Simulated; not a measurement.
# Be4Au, PBE with spin-orbit coupling: a self-consistent calculation at fixed positions

Program: an electronic-structure code (development build), plane waves with its own PAW datasets. The cell is a crystal's, with a point defect. It was generated, and needn't be a real material.

## Input

Lengths are in Å, energies in eV and positions fractional. Keys for the starting density, mixing and convergence are left out.

```yaml
crystal:
  lattice:
    - [0.000926, 3.043844, 3.041184]
    - [3.041493, 0.00022, 3.04189]
    - [3.043851, 3.046908, -0.002138]
  atoms:
    - { symbol: Be, position: [0.643962, 0.622238, 0.60904] }
    - { symbol: Be, position: [0.138572, 0.619976, 0.663639] }
    - { symbol: Be, position: [0.593726, 0.138823, 0.643445] }
    - { symbol: Au, position: [0.978973, 0.007226, 0.997419] }
    - { symbol: Be, position: [0.227216, 0.236182, 0.274563] }
kpoints:
  mp_grid: { grid: [5, 5, 5], shift: [0.0, 0.0, 0.0] }
magnetization:
  noncollinear: true
  spin_orbit: true
scf:
  occupations: { method: fermi_dirac }
hamiltonian:
  pseudopotentials: { kind: paw_fr }
  xc: pbe
basis:
  ecutwfc: 420
```

## Result

- Free energy: -13557.4104 eV per cell, -2711.4821 eV per atom (its zero depends on the PAW datasets)
- Energy extrapolated to zero smearing: -13557.3852 eV per cell
- Valence electrons: 27
- k-points at the start of the run: 63
- Spin: spinor wavefunctions, with every site's spin moment under 0.01 μB

Electrons near each atom are the smooth valence density's integral over a sphere (radii in Å: Be 1.31, Au 1.40). The spheres may overlap, only waves up to 11 Å⁻¹ are summed, and the values aren't ionic charges.

| Atom | Electrons |
|---|---|
| Be 1 | 2.20 |
| Be 2 | 2.22 |
| Be 3 | 2.19 |
| Au 4 | 18.04 |
| Be 5 | 1.79 |

Long-wave Fourier components of the smooth valence density, as its integral over the cell times exp(-iG·r), in electrons:

| h k l | d, Å | Re | Im |
|---|---|---|---|
| 0 0 1 | 3.517 | 11.4 | 1.37 |
| 1 1 1 | 3.514 | 12.2 | 1.73 |
| 0 1 0 | 3.513 | 12.5 | -0.83 |
| 1 0 0 | 3.512 | 12.4 | 1.47 |
| 1 0 1 | 3.045 | 11.4 | 1.12 |
| 1 1 0 | 3.043 | 11.2 | 1.49 |
| 0 1 1 | 3.042 | 11.4 | -0.90 |
| 1 1 2 | 2.153 | 7.93 | 0.79 |
| 0 1 -1 | 2.153 | 7.99 | -0.42 |
| 1 0 -1 | 2.152 | 7.95 | 0.93 |
| 2 1 1 | 2.151 | 7.69 | 1.95 |
| 1 -1 0 | 2.151 | 7.79 | 1.36 |
| 1 2 1 | 2.151 | 7.88 | 0.46 |
| 1 0 2 | 1.837 | 5.89 | 1.05 |

This state isn't known to be the ground state.
